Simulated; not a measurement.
# Ho2Au6, r2SCAN: a self-consistent calculation at fixed positions

Program: an electronic-structure code (development build), plane waves with its own PAW datasets. The cell is a known structure type with other elements put in, at an estimated volume. It was generated, and needn't be a real material.

## Input

Lengths are in Å, energies in eV and positions fractional. Keys for the starting density, mixing and convergence are left out.

```yaml
crystal:
  lattice:
    - [6.04576362, 0.0, 0.0]
    - [0.0, 4.98219435, 0.0]
    - [0.0, 0.0, 5.13283299]
  atoms:
    - { symbol: Ho, position: [0.0, 0.0, 0.655], spin: 4.0 }
    - { symbol: Ho, position: [0.5, 0.5, 0.345], spin: -4.0 }
    - { symbol: Au, position: [0.25, 0.0, 0.155] }
    - { symbol: Au, position: [0.75, 0.0, 0.155] }
    - { symbol: Au, position: [0.75, 0.5, 0.845] }
    - { symbol: Au, position: [0.25, 0.5, 0.845] }
    - { symbol: Au, position: [0.0, 0.5, 0.345] }
    - { symbol: Au, position: [0.5, 0.0, 0.655] }
kpoints:
  mp_grid: { grid: [3, 4, 4], shift: [0.5, 0.0, 0.5] }
magnetization:
  spin_polarized: true
scf:
  occupations: { method: fermi_dirac }
hamiltonian:
  pseudopotentials: { kind: paw }
  xc: r2scan
basis:
  ecutwfc: 500
```

## Result

- Free energy: -101651.0372 eV per cell, -12706.3796 eV per atom (its zero depends on the PAW datasets)
- Energy extrapolated to zero smearing: -101650.9703 eV per cell
- Valence electrons: 156
- k-points at the start of the run: 24 (the crystal's symmetry wasn't imposed)
- Spin: collinear
- Total spin moment of the cell: about 0.0 μB

Electrons near each atom are the smooth valence density's integral over a sphere (radii in Å: Ho 1.40, Au 1.40). The spheres may overlap, only waves up to 11 Å⁻¹ are summed, and the values aren't ionic charges. The spin moments are the program's own, from other spheres that don't overlap.

| Atom | Electrons | Spin moment, μB |
|---|---|---|
| Ho 1 | 18.86 | 3.87 |
| Ho 2 | 18.86 | -3.87 |
| Au 3 | 17.92 | 0.00 |
| Au 4 | 17.92 | 0.00 |
| Au 5 | 17.92 | 0.00 |
| Au 6 | 17.92 | 0.00 |
| Au 7 | 17.92 | 0.00 |
| Au 8 | 17.92 | 0.00 |

Long-wave Fourier components of the smooth valence density, as its integral over the cell times exp(-iG·r), in electrons:

| h k l | d, Å | Re | Im |
|---|---|---|---|
| 0 0 1 | 5.133 | -1.78 | 0.00 |
| 1 0 1 | 3.913 | 0.00 | 2.48 |
| 1 0 -1 | 3.913 | 0.00 | -2.48 |
| 1 1 0 | 3.845 | 3.02 | 0.00 |
| 1 -1 0 | 3.845 | 3.02 | 0.00 |
| 0 1 1 | 3.575 | 0.00 | 2.41 |
| 0 1 -1 | 3.575 | 0.00 | -2.41 |
| 1 1 1 | 3.077 | -1.79 | 0.00 |
| 1 1 -1 | 3.077 | -1.79 | 0.00 |
| 1 -1 1 | 3.077 | -1.79 | 0.00 |
| 1 -1 -1 | 3.077 | -1.79 | 0.00 |
| 2 0 0 | 3.023 | 3.39 | 0.00 |
| 2 0 1 | 2.605 | -47.9 | 0.00 |
| 2 0 -1 | 2.605 | -47.9 | 0.00 |

This state isn't known to be the ground state. An open f shell has many self-consistent states, and a run often ends in a higher one.
